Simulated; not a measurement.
# W2Al2B2, r2SCAN: a self-consistent calculation at fixed positions

Program: an electronic-structure code (development build), plane waves with its own PAW datasets. The cell matches entry 4343329 of the Crystallography Open Database, at 0.998 times its volume per atom.

## Input

Lengths are in Å, energies in eV and positions fractional. Keys for the starting density, mixing and convergence are left out.

```yaml
crystal:
  lattice:
    - [3.199311, 0.0, 0.0]
    - [1.599656, -6.94798, 0.0]
    - [0.0, 0.0, -3.099783]
  atoms:
    - { symbol: W, position: [0.91002, 0.17996, 0.75] }
    - { symbol: W, position: [0.08998, 0.82004, 0.25] }
    - { symbol: Al, position: [0.30058, 0.39884, 0.25] }
    - { symbol: Al, position: [0.69942, 0.60116, 0.75] }
    - { symbol: B, position: [0.4645, 0.071, 0.25] }
    - { symbol: B, position: [0.5355, 0.929, 0.75] }
kpoints:
  mp_grid: { grid: [6, 3, 6], shift: [0.5, 0.0, 0.5] }
magnetization:
  spin_polarized: false
scf:
  occupations: { method: gaussian, width: 0.0101 }
  lower_state_search: "off"
hamiltonian:
  pseudopotentials: { kind: paw }
  xc: r2scan
basis:
  ecutwfc: 500
```

## Result

- Free energy: -22190.4528 eV per cell, -3698.4088 eV per atom (its zero depends on the PAW datasets)
- Energy extrapolated to zero smearing: -22190.4525 eV per cell
- Valence electrons: 40
- k-points at the start of the run: 27
- Spin: not polarised

Electrons near each atom are the smooth valence density's integral over a sphere (radii in Å: W 1.40, Al 1.40, B 1.15). The spheres may overlap, only waves up to 11 Å⁻¹ are summed, and the values aren't ionic charges.

| Atom | Electrons |
|---|---|
| W 1 | 12.80 |
| W 2 | 12.80 |
| Al 3 | 2.63 |
| Al 4 | 2.63 |
| B 5 | 3.35 |
| B 6 | 3.35 |

Long-wave Fourier components of the smooth valence density, as its integral over the cell times exp(-iG·r), in electrons:

| h k l | d, Å | Re | Im |
|---|---|---|---|
| 0 1 0 | 6.948 | 11.5 | 0.00 |
| 0 2 0 | 3.474 | -8.33 | 0.00 |
| 1 0 0 | 3.118 | 9.79 | 0.00 |
| 1 1 0 | 3.118 | 9.79 | 0.00 |
| 0 1 1 | 2.831 | 10.9 | 0.00 |
| 0 1 -1 | 2.831 | -10.9 | 0.00 |
| 1 2 0 | 2.632 | -2.91 | 0.00 |
| 1 -1 0 | 2.632 | -2.91 | 0.00 |
| 0 3 0 | 2.316 | -9.37 | 0.00 |
| 0 2 1 | 2.313 | 6.55 | 0.00 |
| 0 2 -1 | 2.313 | -6.55 | 0.00 |
| 1 0 1 | 2.198 | -5.23 | 0.00 |
| 1 0 -1 | 2.198 | 5.23 | 0.00 |
| 1 1 1 | 2.198 | 5.23 | 0.00 |

This state isn't known to be the ground state.
